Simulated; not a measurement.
# Co4Si4Lu4, PBE: a self-consistent calculation at fixed positions

Program: an electronic-structure code (development build), plane waves with its own PAW datasets. The cell is a known structure type with other elements put in, at an estimated volume. It was generated, and needn't be a real material.

## Input

Lengths are in Å, energies in eV and positions fractional. Keys for the starting density, mixing and convergence are left out.

```yaml
crystal:
  lattice:
    - [6.652687, 0.0, 0.0]
    - [0.0, 4.123678, 0.0]
    - [0.0, 0.0, 7.072898]
  atoms:
    - { symbol: Co, position: [0.158, 0.25, 0.562] }
    - { symbol: Co, position: [0.342, 0.75, 0.062] }
    - { symbol: Co, position: [0.658, 0.25, 0.938] }
    - { symbol: Co, position: [0.842, 0.75, 0.438] }
    - { symbol: Si, position: [0.794, 0.25, 0.612] }
    - { symbol: Si, position: [0.706, 0.75, 0.112] }
    - { symbol: Si, position: [0.294, 0.25, 0.888] }
    - { symbol: Si, position: [0.206, 0.75, 0.388] }
    - { symbol: Lu, position: [0.495, 0.25, 0.309] }
    - { symbol: Lu, position: [0.005, 0.75, 0.809] }
    - { symbol: Lu, position: [0.995, 0.25, 0.191] }
    - { symbol: Lu, position: [0.505, 0.75, 0.691] }
kpoints:
  mp_grid: { grid: [3, 5, 3], shift: [0.5, 0.5, 0.0] }
magnetization:
  spin_polarized: false
scf:
  occupations: { method: fermi_dirac }
  lower_state_search: "off"
hamiltonian:
  pseudopotentials: { kind: paw }
  xc: pbe
basis:
  ecutwfc: 420
```

## Result

- Free energy: -81986.5820 eV per cell, -6832.2152 eV per atom (its zero depends on the PAW datasets)
- Energy extrapolated to zero smearing: -81986.4564 eV per cell
- Valence electrons: 184
- k-points at the start of the run: 12
- Spin: not polarised

Electrons near each atom are the smooth valence density's integral over a sphere (radii in Å: Co 1.39, Si 1.40, Lu 1.40). The spheres may overlap, only waves up to 11 Å⁻¹ are summed, and the values aren't ionic charges.

| Atom | Electrons |
|---|---|
| Co 1 | 16.91 |
| Co 2 | 16.91 |
| Co 3 | 16.91 |
| Co 4 | 16.91 |
| Si 5 | 3.61 |
| Si 6 | 3.61 |
| Si 7 | 3.61 |
| Si 8 | 3.61 |
| Lu 9 | 23.01 |
| Lu 10 | 23.01 |
| Lu 11 | 23.01 |
| Lu 12 | 23.01 |

Long-wave Fourier components of the smooth valence density, as its integral over the cell times exp(-iG·r), in electrons:

| h k l | d, Å | Re | Im |
|---|---|---|---|
| 1 0 1 | 4.846 | -1.84 | 0.00 |
| 1 0 -1 | 4.846 | -1.84 | 0.00 |
| 0 1 1 | 3.562 | -45.1 | 0.00 |
| 0 1 -1 | 3.562 | 45.1 | 0.00 |
| 0 0 2 | 3.536 | -15.6 | 0.00 |
| 2 0 0 | 3.326 | 46.2 | 0.00 |
| 1 1 1 | 3.140 | 37.3 | 0.00 |
| 1 1 -1 | 3.140 | 37.3 | 0.00 |
| 1 -1 1 | 3.140 | -37.3 | 0.00 |
| 1 -1 -1 | 3.140 | -37.3 | 0.00 |
| 1 0 2 | 3.123 | -24.1 | 0.00 |
| 1 0 -2 | 3.123 | 24.1 | 0.00 |
| 2 0 1 | 3.010 | 20.1 | 0.00 |
| 2 0 -1 | 3.010 | -20.1 | 0.00 |

This state isn't known to be the ground state.
